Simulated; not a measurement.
# Cs2PdC2, a composed functional: a self-consistent calculation at fixed positions

Program: an electronic-structure code (development build), plane waves with its own PAW datasets. The cell is strained, with displaced atoms. It was generated, and needn't be a real material.

## Input

Lengths are in Å, energies in eV and positions fractional. Keys for the starting density, mixing and convergence are left out.

```yaml
crystal:
  lattice:
    - [2.81357, 5.007534, -0.20503]
    - [-2.910422, 5.063451, -0.114555]
    - [-0.08523, -0.173816, 5.194353]
  atoms:
    - { symbol: Cs, position: [0.330764, 0.335842, 0.274756] }
    - { symbol: Cs, position: [0.661832, 0.666658, 0.725361] }
    - { symbol: Pd, position: [0.002163, 0.996836, 0.998493] }
    - { symbol: C, position: [0.000617, 0.99867, 0.383692] }
    - { symbol: C, position: [0.997365, 0.004109, 0.616501] }
kpoints:
  mp_grid: { grid: [2, 2, 2], shift: [0, 0, 0] }
magnetization:
  spin_polarized: false
scf:
  occupations: { method: fermi_dirac, width: 0.0279 }
hamiltonian:
  pseudopotentials: { kind: paw }
  xc: { preset: r2scan0, exx: 0.254 }
basis:
  ecutwfc: 500
```

## Result

The hybrid ran on the mesh above. Its free energy and density were then corrected to a 4×4×4 mesh, by adding the change that an r2SCAN run showed between the two meshes.

- Free energy: -18860.3759 eV per cell, -3772.0752 eV per atom (its zero depends on the PAW datasets)
- Valence electrons: 44
- k-points at the start of the run: 8
- Spin: not polarised

Electrons near each atom are the smooth valence density's integral over a sphere (radii in Å: Cs 1.40, Pd 1.40, C 1.06). The spheres may overlap, only waves up to 11 Å⁻¹ are summed, and the values aren't ionic charges.

| Atom | Electrons |
|---|---|
| Cs 1 | 6.69 |
| Cs 2 | 6.69 |
| Pd 3 | 17.66 |
| C 4 | 4.41 |
| C 5 | 4.42 |

Long-wave Fourier components of the smooth valence density, as its integral over the cell times exp(-iG·r), in electrons:

| h k l | d, Å | Re | Im |
|---|---|---|---|
| 0 0 1 | 5.184 | 8.60 | 0.15 |
| 1 1 0 | 5.027 | 16.7 | -0.01 |
| 0 1 0 | 5.018 | 16.4 | 0.29 |
| 1 0 0 | 4.928 | 16.4 | -0.30 |
| 1 1 -1 | 3.733 | 2.44 | -0.14 |
| 1 0 -1 | 3.685 | 17.1 | -0.16 |
| 0 1 -1 | 3.612 | 16.7 | 0.12 |
| 0 1 1 | 3.599 | 2.81 | 0.48 |
| 1 1 1 | 3.496 | 16.4 | 0.33 |
| 1 0 1 | 3.468 | 2.86 | -0.21 |
| 1 2 0 | 2.918 | 21.5 | 0.29 |
| 2 1 0 | 2.865 | 21.0 | 0.14 |
| 1 -1 0 | 2.860 | 20.9 | -0.14 |
| 0 0 2 | 2.592 | 6.88 | 0.20 |

This state isn't known to be the ground state.
